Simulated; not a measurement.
# Sn4, PBE: a self-consistent calculation at fixed positions

Program: an electronic-structure code (development build), plane waves with its own PAW datasets. The cell is strained, with displaced atoms. It was generated, and needn't be a real material.

## Input

Lengths are in Å, energies in eV and positions fractional. Keys for the starting density, mixing and convergence are left out.

```yaml
crystal:
  lattice:
    - [-2.833059, 2.834491, 4.666565]
    - [2.821947, -2.848242, 1.557135]
    - [2.780617, 2.800036, 1.544531]
  atoms:
    - { symbol: Sn, position: [0.997743, 0.972166, 0.017357] }
    - { symbol: Sn, position: [0.494205, 0.52652, 0.020299] }
    - { symbol: Sn, position: [0.127615, 0.63836, 0.48284] }
    - { symbol: Sn, position: [0.633068, 0.12294, 0.495223] }
kpoints:
  mp_grid: { grid: [4, 5, 5], shift: [0.0, 0.0, 0.5] }
magnetization:
  spin_polarized: false
scf:
  occupations: { method: fermi_dirac, width: 0.0101 }
  lower_state_search: "off"
hamiltonian:
  pseudopotentials: { kind: paw }
  xc: pbe
basis:
  ecutwfc: 420
```

## Result

- Free energy: -24096.0387 eV per cell, -6024.0097 eV per atom (its zero depends on the PAW datasets)
- Energy extrapolated to zero smearing: -24096.0384 eV per cell
- Valence electrons: 56
- k-points at the start of the run: 51
- Spin: not polarised

Electrons near each atom are the smooth valence density's integral over a sphere (radii in Å: Sn 1.40). The spheres may overlap, only waves up to 11 Å⁻¹ are summed, and the values aren't ionic charges.

| Atom | Electrons |
|---|---|
| Sn 1 | 12.32 |
| Sn 2 | 12.31 |
| Sn 3 | 12.35 |
| Sn 4 | 12.28 |

Long-wave Fourier components of the smooth valence density, as its integral over the cell times exp(-iG·r), in electrons:

| h k l | d, Å | Re | Im |
|---|---|---|---|
| 1 0 0 | 5.450 | 0.30 | 0.01 |
| 1 -1 0 | 4.009 | -0.29 | 0.38 |
| 0 0 1 | 3.950 | -0.08 | -3.69 |
| 0 1 0 | 3.937 | 0.68 | 4.02 |
| 1 0 1 | 3.894 | -0.76 | -0.84 |
| 0 1 1 | 3.200 | 0.25 | 2.93 |
| 1 -1 1 | 2.824 | 30.4 | -0.39 |
| 1 -1 -1 | 2.804 | 30.1 | 1.06 |
| 2 -1 0 | 2.803 | -0.79 | -3.80 |
| 1 0 -1 | 2.778 | 0.30 | -0.08 |
| 1 1 0 | 2.731 | 15.8 | 15.3 |
| 2 0 0 | 2.725 | 13.9 | -14.1 |
| 2 0 1 | 2.720 | 14.8 | 13.8 |
| 1 1 1 | 2.717 | 14.6 | -16.2 |

This state isn't known to be the ground state.
